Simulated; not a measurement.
# NaCl6K2, PBE: a self-consistent calculation at fixed positions

Program: an electronic-structure code (development build), plane waves with its own PAW datasets. The cell is a known structure type with other elements put in, then strained and with its atoms displaced. It was generated, and needn't be a real material.

## Input

Lengths are in Å, energies in eV and positions fractional. Keys for the starting density, mixing and convergence are left out.

```yaml
crystal:
  lattice:
    - [0.028395, 5.049781, 4.845647]
    - [4.853599, -0.038617, 4.912658]
    - [4.747415, 5.010607, 0.067568]
  atoms:
    - { symbol: Na, position: [0.987923, 0.02314, 0.981813] }
    - { symbol: Cl, position: [0.767035, 0.216355, 0.263309] }
    - { symbol: Cl, position: [0.216329, 0.738804, 0.256605] }
    - { symbol: Cl, position: [0.24114, 0.766529, 0.76044] }
    - { symbol: Cl, position: [0.731606, 0.21121, 0.783715] }
    - { symbol: Cl, position: [0.291735, 0.21407, 0.770555] }
    - { symbol: Cl, position: [0.761007, 0.753122, 0.23464] }
    - { symbol: K, position: [0.241051, 0.270632, 0.235612] }
    - { symbol: K, position: [0.75648, 0.731991, 0.75012] }
kpoints:
  mp_grid: { grid: [3, 3, 3], shift: [0.0, 0.0, 0.0] }
magnetization:
  spin_polarized: false
scf:
  occupations: { method: fermi_dirac, width: 0.0184 }
  lower_state_search: "off"
hamiltonian:
  pseudopotentials: { kind: paw }
  xc: pbe
basis:
  ecutwfc: 420
```

## Result

- Free energy: -11045.9581 eV per cell, -1227.3287 eV per atom (its zero depends on the PAW datasets)
- Energy extrapolated to zero smearing: -11045.9400 eV per cell
- Valence electrons: 69
- k-points at the start of the run: 14
- Spin: not polarised

Electrons near each atom are the smooth valence density's integral over a sphere (radii in Å: Na 1.40, Cl 1.28, K 1.40). The spheres may overlap, only waves up to 11 Å⁻¹ are summed, and the values aren't ionic charges.

| Atom | Electrons |
|---|---|
| Na 1 | 9.03 |
| Cl 2 | 6.08 |
| Cl 3 | 6.06 |
| Cl 4 | 6.07 |
| Cl 5 | 6.11 |
| Cl 6 | 6.06 |
| Cl 7 | 6.05 |
| K 8 | 7.80 |
| K 9 | 7.79 |

Long-wave Fourier components of the smooth valence density, as its integral over the cell times exp(-iG·r), in electrons:

| h k l | d, Å | Re | Im |
|---|---|---|---|
| 0 1 0 | 5.730 | 10.4 | -0.76 |
| 1 1 1 | 5.671 | 8.68 | 0.52 |
| 1 0 0 | 5.621 | 9.04 | 0.86 |
| 0 0 1 | 5.562 | 10.7 | 0.80 |
| 1 0 1 | 5.049 | 4.50 | -2.72 |
| 1 1 0 | 4.844 | 4.46 | 3.88 |
| 0 1 1 | 4.785 | 5.06 | 0.74 |
| 1 -1 0 | 3.501 | 9.54 | 0.18 |
| 2 1 1 | 3.496 | 10.8 | -0.10 |
| 0 1 -1 | 3.495 | 10.2 | -4.72 |
| 1 2 1 | 3.453 | 9.64 | 2.28 |
| 1 1 2 | 3.446 | 9.79 | 1.81 |
| 1 0 -1 | 3.357 | 9.68 | 2.44 |
| 1 -1 1 | 3.039 | 10.9 | 1.59 |

This state isn't known to be the ground state.
